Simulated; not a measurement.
# Ni2C2O9IK, a composed functional: a self-consistent calculation at fixed positions

Program: an electronic-structure code (development build), plane waves with its own PAW datasets. The cell is a stack of two films. It was generated, and needn't be a real material.

## Input

Lengths are in Å, energies in eV and positions fractional. Keys for the starting density, mixing and convergence are left out.

```yaml
crystal:
  lattice:
    - [4.595573, 0.008841, -0.055934]
    - [0.021331, -5.001747, -0.042181]
    - [-0.104439, 0.07046, 8.469029]
  atoms:
    - { symbol: Ni, position: [0.524855, 0.434395, 0.295669] }
    - { symbol: Ni, position: [0.011762, 0.944709, 0.296537] }
    - { symbol: C, position: [0.51923, 0.008461, 0.065389] }
    - { symbol: C, position: [0.00796, 0.512061, 0.068855] }
    - { symbol: O, position: [0.154247, 0.268644, 0.392198] }
    - { symbol: O, position: [0.653138, 0.12367, 0.190958] }
    - { symbol: O, position: [0.241142, 0.024697, 0.067781] }
    - { symbol: O, position: [0.882046, 0.612709, 0.196036] }
    - { symbol: O, position: [0.366914, 0.75433, 0.391328] }
    - { symbol: O, position: [0.312474, 0.512087, 0.065777] }
    - { symbol: I, position: [0.421615, 0.648733, 0.833867] }
    - { symbol: O, position: [0.023726, 0.71155, 0.849172] }
    - { symbol: O, position: [0.43551, 0.697701, 0.643759] }
    - { symbol: O, position: [0.460034, 0.263119, 0.846943] }
    - { symbol: K, position: [0.917181, 0.159435, 0.597568] }
kpoints:
  mp_grid: { grid: [4, 4, 2], shift: [0.0, 0.0, 0.5] }
magnetization:
  spin_polarized: false
scf:
  occupations: { method: fermi_dirac, width: 0.0611 }
  lower_state_search: "off"
hamiltonian:
  pseudopotentials: { kind: paw }
  xc: { exchange: r2scan, correlation: pbesol }
basis:
  ecutwfc: 500
```

## Result

- Free energy: -26395.0563 eV per cell, -1759.6704 eV per atom (its zero depends on the PAW datasets)
- Energy extrapolated to zero smearing: -26395.0085 eV per cell
- Valence electrons: 124
- k-points at the start of the run: 16
- Spin: not polarised

Electrons near each atom are the smooth valence density's integral over a sphere (radii in Å: Ni 1.38, C 1.06, O 0.95, I 1.40, K 1.40). The spheres may overlap, only waves up to 11 Å⁻¹ are summed, and the values aren't ionic charges.

| Atom | Electrons |
|---|---|
| Ni 1 | 17.68 |
| Ni 2 | 17.68 |
| C 3 | 4.82 |
| C 4 | 4.41 |
| O 5 | 5.57 |
| O 6 | 5.93 |
| O 7 | 5.89 |
| O 8 | 5.90 |
| O 9 | 5.47 |
| O 10 | 5.84 |
| I 11 | 16.35 |
| O 12 | 5.70 |
| O 13 | 5.94 |
| O 14 | 5.63 |
| K 15 | 7.96 |

Long-wave Fourier components of the smooth valence density, as its integral over the cell times exp(-iG·r), in electrons:

| h k l | d, Å | Re | Im |
|---|---|---|---|
| 0 0 1 | 8.466 | 6.58 | -26.5 |
| 0 1 0 | 5.001 | -7.97 | 8.22 |
| 1 0 0 | 4.595 | -11.6 | -16.2 |
| 0 1 -1 | 4.338 | 4.20 | 13.0 |
| 0 1 1 | 4.275 | -16.7 | -0.76 |
| 0 0 2 | 4.233 | -29.1 | 18.0 |
| 1 0 -1 | 4.080 | -13.4 | 4.41 |
| 1 0 1 | 3.997 | -2.17 | -14.9 |
| 1 1 0 | 3.387 | 36.3 | 5.19 |
| 1 -1 0 | 3.380 | 18.7 | 1.16 |
| 0 1 -2 | 3.258 | 12.2 | 2.20 |
| 0 1 2 | 3.205 | -2.35 | -14.1 |
| 1 1 -1 | 3.177 | -20.4 | 19.1 |
| 1 0 -2 | 3.152 | -5.84 | -1.66 |

This state isn't known to be the ground state.
